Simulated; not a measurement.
# Ta4O10, a composed functional: a self-consistent calculation at fixed positions

Program: an electronic-structure code (development build), plane waves with its own PAW datasets. The cell is strained, with displaced atoms. It was generated, and needn't be a real material.

## Input

Lengths are in Å, energies in eV and positions fractional. Keys for the starting density, mixing and convergence are left out.

```yaml
crystal:
  lattice:
    - [6.36070063, 2.25540241, 0.01060481]
    - [6.45015445, -2.49103583, 0.05362952]
    - [1.33775731, 0.02238702, -5.17824285]
  atoms:
    - { symbol: Ta, position: [0.38608643, 0.88902995, 0.73438833] }
    - { symbol: Ta, position: [0.11019518, 0.61276869, 0.76384474] }
    - { symbol: Ta, position: [0.60711319, 0.11065597, 0.2623717] }
    - { symbol: Ta, position: [0.89180313, 0.3863214, 0.24094823] }
    - { symbol: O, position: [0.10137359, 0.89704469, 0.75752998] }
    - { symbol: O, position: [0.89850834, 0.10147822, 0.24874516] }
    - { symbol: O, position: [0.43791484, 0.33844334, 0.00915719] }
    - { symbol: O, position: [0.66027818, 0.56189682, 0.49307016] }
    - { symbol: O, position: [0.56776126, 0.65725417, 0.98919773] }
    - { symbol: O, position: [0.34052958, 0.43368199, 0.50880553] }
    - { symbol: O, position: [0.72672198, 0.87236155, 0.64081914] }
    - { symbol: O, position: [0.12757972, 0.27657613, 0.85414128] }
    - { symbol: O, position: [0.26426334, 0.13385575, 0.35339515] }
    - { symbol: O, position: [0.86160898, 0.73706756, 0.1384432] }
kpoints:
  mp_grid: { grid: [4, 4, 4], shift: [0.0, 0.0, 0.0] }
magnetization:
  spin_polarized: false
scf:
  occupations: { method: tetrahedron }
  lower_state_search: "off"
hamiltonian:
  pseudopotentials: { kind: paw }
  xc: { exchange: r2scan, correlation: pbesol }
basis:
  ecutwfc: 500
```

## Result

- Free energy: -45539.4585 eV per cell, -3252.8185 eV per atom (its zero depends on the PAW datasets)
- Valence electrons: 112
- k-points at the start of the run: 36
- Spin: not polarised

Electrons near each atom are the smooth valence density's integral over a sphere (radii in Å: Ta 1.40, O 0.95). The spheres may overlap, only waves up to 11 Å⁻¹ are summed, and the values aren't ionic charges.

| Atom | Electrons |
|---|---|
| Ta 1 | 12.62 |
| Ta 2 | 12.74 |
| Ta 3 | 12.77 |
| Ta 4 | 12.91 |
| O 5 | 5.91 |
| O 6 | 5.87 |
| O 7 | 6.11 |
| O 8 | 6.15 |
| O 9 | 6.06 |
| O 10 | 6.12 |
| O 11 | 5.91 |
| O 12 | 5.87 |
| O 13 | 5.96 |
| O 14 | 5.91 |

Long-wave Fourier components of the smooth valence density, as its integral over the cell times exp(-iG·r), in electrons:

| h k l | d, Å | Re | Im |
|---|---|---|---|
| 1 1 0 | 6.206 | -10.8 | 0.00 |
| 0 0 1 | 5.184 | 0.12 | 0.12 |
| 1 1 1 | 4.569 | 0.05 | 0.84 |
| 0 1 0 | 4.492 | -0.82 | -0.29 |
| 1 0 0 | 4.372 | -0.85 | 0.05 |
| 1 1 -1 | 3.571 | 0.28 | 0.20 |
| 1 0 1 | 3.526 | 26.2 | 0.28 |
| 0 1 1 | 3.523 | -26.3 | -0.07 |
| 0 1 -1 | 3.280 | 19.7 | 0.83 |
| 1 0 -1 | 3.184 | -18.3 | 0.01 |
| 1 2 0 | 3.183 | 2.77 | 0.70 |
| 2 2 0 | 3.103 | -27.2 | -0.52 |
| 2 1 0 | 3.057 | 2.96 | -0.71 |
| 2 2 1 | 3.008 | 0.62 | 0.08 |

This state isn't known to be the ground state.
